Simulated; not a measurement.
# P2O6Pb, PBEsol: a self-consistent calculation at fixed positions

Program: an electronic-structure code (development build), plane waves with its own PAW datasets. The cell is a known structure type with other elements put in, at an estimated volume. It was generated, and needn't be a real material.

## Input

Lengths are in Å, energies in eV and positions fractional. Keys for the starting density, mixing and convergence are left out.

```yaml
crystal:
  lattice:
    - [2.471261, 4.280347, 0.0]
    - [-2.471261, 4.280347, 0.0]
    - [0.0, 0.0, 5.014356]
  atoms:
    - { symbol: P, position: [0.6667, 0.6666, 0.5] }
    - { symbol: O, position: [0.38, 0.62, 0.29] }
    - { symbol: O, position: [0.0, 0.38, 0.29] }
    - { symbol: O, position: [0.62, 0.0, 0.29] }
    - { symbol: O, position: [0.0, 0.62, 0.71] }
    - { symbol: O, position: [0.62, 0.38, 0.71] }
    - { symbol: O, position: [0.38, 0.0, 0.71] }
    - { symbol: Pb, position: [0.0, 0.0, 0.0] }
    - { symbol: P, position: [0.3333, 0.3334, 0.5] }
kpoints:
  mp_grid: { grid: [4, 4, 4], shift: [0.0, 0.0, 0.5] }
magnetization:
  spin_polarized: false
scf:
  occupations: { method: methfessel_paxton, width: 0.2981 }
  lower_state_search: "off"
hamiltonian:
  pseudopotentials: { kind: paw }
  xc: pbesol
basis:
  ecutwfc: 420
```

## Result

- Free energy: -16598.8621 eV per cell, -1844.3180 eV per atom (its zero depends on the PAW datasets)
- Energy extrapolated to zero smearing: -16598.8622 eV per cell
- Valence electrons: 60
- k-points at the start of the run: 20
- Spin: not polarised

Electrons near each atom are the smooth valence density's integral over a sphere (radii in Å: P 1.39, O 0.95, Pb 1.40). The spheres may overlap, only waves up to 11 Å⁻¹ are summed, and the values aren't ionic charges.

| Atom | Electrons |
|---|---|
| P 1 | 6.07 |
| O 2 | 5.67 |
| O 3 | 5.67 |
| O 4 | 5.67 |
| O 5 | 5.67 |
| O 6 | 5.67 |
| O 7 | 5.67 |
| Pb 8 | 11.97 |
| P 9 | 6.07 |

Long-wave Fourier components of the smooth valence density, as the integral over the cell of the density times exp(-iG·r), in electrons:

| h k l | d, Å | Re | Im |
|---|---|---|---|
| 0 0 1 | 5.014 | -3.60 | 0.00 |
| 0 1 0 | 4.280 | 2.48 | 0.00 |
| 1 0 0 | 4.280 | 2.48 | 0.00 |
| 1 1 0 | 4.280 | 2.48 | 0.00 |
| 0 1 1 | 3.256 | 10.8 | 0.00 |
| 0 1 -1 | 3.256 | 10.8 | 0.00 |
| 1 0 1 | 3.256 | 10.8 | 0.00 |
| 1 0 -1 | 3.256 | 10.8 | 0.00 |
| 1 1 1 | 3.256 | 10.8 | 0.00 |
| 1 1 -1 | 3.256 | 10.8 | 0.00 |
| 0 0 2 | 2.507 | -12.2 | 0.00 |
| 1 2 0 | 2.471 | -2.98 | 0.00 |
| 1 -1 0 | 2.471 | -2.98 | 0.00 |
| 2 1 0 | 2.471 | -2.98 | 0.00 |

This state isn't known to be the ground state.
